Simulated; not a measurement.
# AlSe, PBE: a self-consistent calculation at fixed positions

Program: an electronic-structure code (development build), plane waves with its own PAW datasets. The cell is a known structure type with other elements put in, at an estimated volume. It was generated, and needn't be a real material.

## Input

Lengths are in Å, energies in eV and positions fractional. Keys for the starting density, mixing and convergence are left out.

```yaml
crystal:
  lattice:
    - [0.0, 2.766564, 2.766564]
    - [2.766564, 0.0, 2.766564]
    - [2.766564, 2.766564, 0.0]
  atoms:
    - { symbol: Al, position: [0.0, 0.0, 0.0] }
    - { symbol: Se, position: [0.25, 0.25, 0.25] }
kpoints:
  mp_grid: { grid: [6, 6, 6], shift: [0.0, 0.0, 0.0] }
magnetization:
  spin_polarized: false
scf:
  occupations: { method: tetrahedron }
  lower_state_search: "off"
hamiltonian:
  pseudopotentials: { kind: paw }
  xc: pbe
basis:
  ecutwfc: 420
```

## Result

- Free energy: -6006.5923 eV per cell, -3003.2961 eV per atom (its zero depends on the PAW datasets)
- Valence electrons: 19
- k-points at the start of the run: 16
- Spin: not polarised

Electrons near each atom are the smooth valence density's integral over a sphere (radii in Å: Al 1.40, Se 1.40). The spheres may overlap, only waves up to 11 Å⁻¹ are summed, and the values aren't ionic charges.

| Atom | Electrons |
|---|---|
| Al 1 | 2.33 |
| Se 2 | 15.30 |

Long-wave Fourier components of the smooth valence density, as its integral over the cell times exp(-iG·r), in electrons:

| h k l | d, Å | Re | Im |
|---|---|---|---|
| 0 0 1 | 3.195 | 0.61 | -11.3 |
| 0 1 0 | 3.195 | 0.61 | -11.3 |
| 1 0 0 | 3.195 | 0.61 | -11.3 |
| 1 1 1 | 3.195 | 0.61 | 11.3 |
| 0 1 1 | 2.767 | -10.0 | 0.00 |
| 1 0 1 | 2.767 | -10.0 | 0.00 |
| 1 1 0 | 2.767 | -10.0 | 0.00 |
| 0 1 -1 | 1.956 | 7.51 | 0.00 |
| 1 0 -1 | 1.956 | 7.51 | 0.00 |
| 1 1 2 | 1.956 | 7.51 | 0.00 |
| 1 2 1 | 1.956 | 7.51 | 0.00 |
| 1 -1 0 | 1.956 | 7.51 | 0.00 |
| 2 1 1 | 1.956 | 7.51 | 0.00 |
| 0 1 2 | 1.668 | -0.19 | 6.34 |

This state isn't known to be the ground state.
